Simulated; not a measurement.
# Mn2S4Cs4, r2SCAN with spin-orbit coupling: a self-consistent calculation at fixed positions

Program: an electronic-structure code (development build), plane waves with its own PAW datasets. The cell matches entry 1539893 of the Crystallography Open Database, at 1.009 times its volume per atom.

## Input

Lengths are in Å, energies in eV and positions fractional. Keys for the starting density, mixing and convergence are left out.

```yaml
crystal:
  lattice:
    - [0.0, 0.0, 6.433222]
    - [7.611744, 0.0, 0.0]
    - [3.805872, 6.91115, -3.216611]
  atoms:
    - { symbol: Mn, position: [0.25, 0.0, 0.0] }
    - { symbol: Mn, position: [0.75, 0.0, 0.0] }
    - { symbol: S, position: [0.9047, 0.2732, 0.8094] }
    - { symbol: S, position: [0.0953, 0.7268, 0.1906] }
    - { symbol: S, position: [0.5953, 0.0826, 0.1906] }
    - { symbol: S, position: [0.4047, 0.9174, 0.8094] }
    - { symbol: Cs, position: [0.1504, 0.1924, 0.3008] }
    - { symbol: Cs, position: [0.8496, 0.8076, 0.6992] }
    - { symbol: Cs, position: [0.3496, 0.4932, 0.6992] }
    - { symbol: Cs, position: [0.6504, 0.5068, 0.3008] }
kpoints:
  mp_grid: { grid: [3, 3, 3], shift: [0.0, 0.0, 0.5] }
magnetization:
  noncollinear: true
  spin_orbit: true
scf:
  occupations: { method: fermi_dirac }
hamiltonian:
  pseudopotentials: { kind: paw_fr }
  xc: r2scan
basis:
  ecutwfc: 500
```

## Result

- Free energy: -34125.9644 eV per cell, -3412.5964 eV per atom (its zero depends on the PAW datasets)
- Energy extrapolated to zero smearing: -34125.7216 eV per cell
- Valence electrons: 90
- k-points at the start of the run: 27 (the crystal's symmetry wasn't imposed)
- Spin: spinor wavefunctions, with every site's spin moment under 0.01 μB

Electrons near each atom are the smooth valence density's integral over a sphere (radii in Å: Mn 1.40, S 1.32, Cs 1.40). The spheres may overlap, only waves up to 11 Å⁻¹ are summed, and the values aren't ionic charges.

| Atom | Electrons |
|---|---|
| Mn 1 | 14.18 |
| Mn 2 | 14.18 |
| S 3 | 5.28 |
| S 4 | 5.28 |
| S 5 | 5.28 |
| S 6 | 5.28 |
| Cs 7 | 6.69 |
| Cs 8 | 6.69 |
| Cs 9 | 6.69 |
| Cs 10 | 6.69 |

Long-wave Fourier components of the smooth valence density, as its integral over the cell times exp(-iG·r), in electrons:

| h k l | d, Å | Re | Im |
|---|---|---|---|
| 0 0 1 | 6.911 | 26.6 | 0.00 |
| 0 1 0 | 6.668 | 26.2 | 0.00 |
| 0 1 1 | 6.668 | 26.2 | 0.00 |
| 1 1 1 | 4.005 | -1.55 | 0.00 |
| 1 1 -1 | 4.005 | 1.55 | 0.00 |
| 1 -1 0 | 4.005 | 1.55 | 0.00 |
| 1 -1 -2 | 4.005 | -1.55 | 0.00 |
| 0 1 2 | 3.942 | 31.6 | 0.00 |
| 0 1 -1 | 3.942 | 31.6 | 0.00 |
| 0 2 1 | 3.806 | 7.16 | 0.00 |
| 0 0 2 | 3.456 | 0.19 | 0.00 |
| 0 2 0 | 3.334 | 20.7 | 0.00 |
| 0 2 2 | 3.334 | 20.7 | 0.00 |
| 2 0 -1 | 3.217 | 4.01 | 0.00 |

A later search on this cell and these settings reached a lower state, so the state above isn't the ground state.
